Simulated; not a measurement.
# V2O6La2, PBE +U: a self-consistent calculation at fixed positions

Program: an electronic-structure code (development build), plane waves with its own PAW datasets. The cell is a known structure type with other elements put in, at an estimated volume. It was generated, and needn't be a real material.

## Input

Lengths are in Å, energies in eV and positions fractional. Keys for the starting density, mixing and convergence are left out.

```yaml
crystal:
  lattice:
    - [3.94537759, 0.0, 0.0]
    - [0.0, 3.94537759, 0.0]
    - [0.0, 0.0, 7.89075518]
  symmetry: { detect: false, time_reversal: true }
  atoms:
    - { symbol: V, position: [0.0, 0.0, 0.0], spin: 2.0 }
    - { symbol: V, position: [0.0, 0.0, 0.5], spin: -2.0 }
    - { symbol: O, position: [0.5, 0.0, 0.0] }
    - { symbol: O, position: [0.5, 0.0, 0.5] }
    - { symbol: O, position: [0.0, 0.5, 0.0] }
    - { symbol: O, position: [0.0, 0.5, 0.5] }
    - { symbol: O, position: [0.0, 0.0, 0.25] }
    - { symbol: O, position: [0.0, 0.0, 0.75] }
    - { symbol: La, position: [0.5, 0.5, 0.25] }
    - { symbol: La, position: [0.5, 0.5, 0.75] }
kpoints:
  mp_grid: { grid: [5, 5, 3], shift: [0.5, 0.5, 0.0] }
magnetization:
  spin_polarized: true
scf:
  occupations: { method: fermi_dirac, width: 0.0361 }
hamiltonian:
  pseudopotentials: { kind: paw }
  xc: pbe
  hubbard:
    projectors: all-electron-ortho-atomic
    sites: [{ species: V, l: d, u_eff: 6.59 }]
basis:
  ecutwfc: 420
```

## Result

- Free energy: -21735.0248 eV per cell, -2173.5025 eV per atom (its zero depends on the PAW datasets)
- Energy extrapolated to zero smearing: -21735.0248 eV per cell
- Valence electrons: 84
- k-points at the start of the run: 38
- Spin: collinear
- Total spin moment of the cell: about 0.0 μB

Electrons near each atom are the smooth valence density's integral over a sphere (radii in Å: V 1.40, O 0.95, La 1.40). The spheres may overlap, only waves up to 11 Å⁻¹ are summed, and the values aren't ionic charges. The spin moments are the program's own, from other spheres that don't overlap.

| Atom | Electrons | Spin moment, μB |
|---|---|---|
| V 1 | 13.07 | 1.52 |
| V 2 | 13.07 | -1.52 |
| O 3 | 5.75 | 0.00 |
| O 4 | 5.75 | 0.00 |
| O 5 | 5.75 | 0.00 |
| O 6 | 5.75 | 0.00 |
| O 7 | 5.75 | 0.00 |
| O 8 | 5.75 | 0.00 |
| La 9 | 8.07 | 0.00 |
| La 10 | 8.07 | 0.00 |

Long-wave Fourier components of the smooth valence density, as the integral over the cell of the density times exp(-iG·r), in electrons:

| h k l | d, Å | Re | Im |
|---|---|---|---|
| 0 0 2 | 3.945 | 18.1 | 0.00 |
| 0 1 0 | 3.945 | 18.1 | 0.00 |
| 1 0 0 | 3.945 | 18.1 | 0.00 |
| 1 0 1 | 3.529 | -0.05 | 0.00 |
| 1 0 -1 | 3.529 | 0.05 | 0.00 |
| 0 1 2 | 2.790 | 13.8 | 0.00 |
| 0 1 -2 | 2.790 | 14.1 | 0.00 |
| 1 0 2 | 2.790 | 14.0 | 0.00 |
| 1 0 -2 | 2.790 | 14.0 | 0.00 |
| 1 1 0 | 2.790 | 14.0 | 0.00 |
| 1 -1 0 | 2.790 | 14.0 | 0.00 |
| 1 1 1 | 2.630 | 0.06 | 0.00 |
| 1 1 -1 | 2.630 | 0.11 | 0.00 |
| 1 -1 1 | 2.630 | -0.11 | 0.00 |

This state isn't known to be the ground state.
